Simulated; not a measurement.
# W2Be2B2, a composed functional: a self-consistent calculation at fixed positions

Program: an electronic-structure code (development build), plane waves with its own PAW datasets. The cell is a known structure type with other elements put in, at an estimated volume. It was generated, and needn't be a real material.

## Input

Lengths are in Å, energies in eV and positions fractional. Keys for the starting density, mixing and convergence are left out.

```yaml
crystal:
  lattice:
    - [2.999025, 0.0, 0.0]
    - [1.499513, -6.513016, 0.0]
    - [0.0, 0.0, -2.905727]
  atoms:
    - { symbol: W, position: [0.91002, 0.17996, 0.75] }
    - { symbol: W, position: [0.08998, 0.82004, 0.25] }
    - { symbol: Be, position: [0.30058, 0.39884, 0.25] }
    - { symbol: Be, position: [0.69942, 0.60116, 0.75] }
    - { symbol: B, position: [0.4645, 0.071, 0.25] }
    - { symbol: B, position: [0.5355, 0.929, 0.75] }
kpoints:
  mp_grid: { grid: [6, 3, 6], shift: [0.5, 0.5, 0.0] }
magnetization:
  spin_polarized: false
scf:
  occupations: { method: fermi_dirac }
  lower_state_search: "off"
hamiltonian:
  pseudopotentials: { kind: paw }
  xc: { exchange: rpw86, correlation: pbe }
basis:
  ecutwfc: 420
```

## Result

- Free energy: -21422.3935 eV per cell, -3570.3989 eV per atom (its zero depends on the PAW datasets)
- Energy extrapolated to zero smearing: -21422.3574 eV per cell
- Valence electrons: 38
- k-points at the start of the run: 36
- Spin: not polarised

Electrons near each atom are the smooth valence density's integral over a sphere (radii in Å: W 1.40, Be 1.31, B 1.15). The spheres may overlap, only waves up to 11 Å⁻¹ are summed, and the values aren't ionic charges.

| Atom | Electrons |
|---|---|
| W 1 | 13.19 |
| W 2 | 13.19 |
| Be 3 | 2.20 |
| Be 4 | 2.20 |
| B 5 | 3.96 |
| B 6 | 3.96 |

Long-wave Fourier components of the smooth valence density, as its integral over the cell times exp(-iG·r), in electrons:

| h k l | d, Å | Re | Im |
|---|---|---|---|
| 0 1 0 | 6.513 | 12.3 | 0.00 |
| 0 2 0 | 3.256 | -7.82 | 0.00 |
| 1 0 0 | 2.923 | 9.04 | 0.00 |
| 1 1 0 | 2.923 | 9.04 | 0.00 |
| 0 1 1 | 2.654 | 9.82 | 0.00 |
| 0 1 -1 | 2.654 | -9.82 | 0.00 |
| 1 2 0 | 2.468 | -2.43 | 0.00 |
| 1 -1 0 | 2.468 | -2.43 | 0.00 |
| 0 3 0 | 2.171 | -8.32 | 0.00 |
| 0 2 1 | 2.168 | 6.18 | 0.00 |
| 0 2 -1 | 2.168 | -6.18 | 0.00 |
| 1 0 1 | 2.061 | -4.77 | 0.00 |
| 1 0 -1 | 2.061 | 4.77 | 0.00 |
| 1 1 1 | 2.061 | 4.77 | 0.00 |

This state isn't known to be the ground state.
